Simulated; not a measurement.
# Sn4Cu4La2, PBE: a self-consistent calculation at fixed positions

Program: an electronic-structure code (development build), plane waves with its own PAW datasets. The cell matches entry 1524265 of the Crystallography Open Database, at 1.021 times its volume per atom.

## Input

Lengths are in Å, energies in eV and positions fractional. Keys for the starting density, mixing and convergence are left out.

```yaml
crystal:
  lattice:
    - [4.49465, 0.0, 0.0]
    - [0.0, 4.49465, 0.0]
    - [0.0, 0.0, 10.581154]
  atoms:
    - { symbol: Sn, position: [0.0, 0.5, 0.8785] }
    - { symbol: Sn, position: [0.5, 0.0, 0.1215] }
    - { symbol: Cu, position: [0.0, 0.5, 0.6303] }
    - { symbol: Cu, position: [0.5, 0.0, 0.3697] }
    - { symbol: La, position: [0.0, 0.5, 0.239] }
    - { symbol: La, position: [0.5, 0.0, 0.761] }
    - { symbol: Sn, position: [0.0, 0.0, 0.5] }
    - { symbol: Sn, position: [0.5, 0.5, 0.5] }
    - { symbol: Cu, position: [0.0, 0.0, 0.0] }
    - { symbol: Cu, position: [0.5, 0.5, 0.0] }
kpoints:
  mp_grid: { grid: [4, 4, 2], shift: [0.5, 0.5, 0.0] }
magnetization:
  spin_polarized: false
scf:
  occupations: { method: fermi_dirac }
  lower_state_search: "off"
hamiltonian:
  pseudopotentials: { kind: paw }
  xc: pbe
basis:
  ecutwfc: 420
```

## Result

- Free energy: -63102.2405 eV per cell, -6310.2240 eV per atom (its zero depends on the PAW datasets)
- Energy extrapolated to zero smearing: -63102.1519 eV per cell
- Valence electrons: 154
- k-points at the start of the run: 6
- Spin: not polarised

Electrons near each atom are the smooth valence density's integral over a sphere (radii in Å: Sn 1.40, Cu 1.40, La 1.40). The spheres may overlap, only waves up to 11 Å⁻¹ are summed, and the values aren't ionic charges.

| Atom | Electrons |
|---|---|
| Sn 1 | 12.49 |
| Sn 2 | 12.49 |
| Cu 3 | 18.69 |
| Cu 4 | 18.69 |
| La 5 | 8.10 |
| La 6 | 8.10 |
| Sn 7 | 12.41 |
| Sn 8 | 12.41 |
| Cu 9 | 18.65 |
| Cu 10 | 18.65 |

Long-wave Fourier components of the smooth valence density, as its integral over the cell times exp(-iG·r), in electrons:

| h k l | d, Å | Re | Im |
|---|---|---|---|
| 0 0 1 | 10.581 | 5.79 | 0.00 |
| 0 0 2 | 5.291 | 41.0 | 0.00 |
| 0 1 1 | 4.137 | 0.00 | -25.9 |
| 0 1 -1 | 4.137 | 0.00 | 25.9 |
| 1 0 1 | 4.137 | 0.00 | 25.9 |
| 1 0 -1 | 4.137 | 0.00 | -25.9 |
| 0 0 3 | 3.527 | 22.4 | 0.00 |
| 0 1 2 | 3.425 | 0.00 | 14.0 |
| 0 1 -2 | 3.425 | 0.00 | -14.0 |
| 1 0 2 | 3.425 | 0.00 | -14.0 |
| 1 0 -2 | 3.425 | 0.00 | 14.0 |
| 1 1 0 | 3.178 | -8.54 | 0.00 |
| 1 -1 0 | 3.178 | -8.54 | 0.00 |
| 1 1 1 | 3.044 | 20.3 | 0.00 |

This state isn't known to be the ground state.
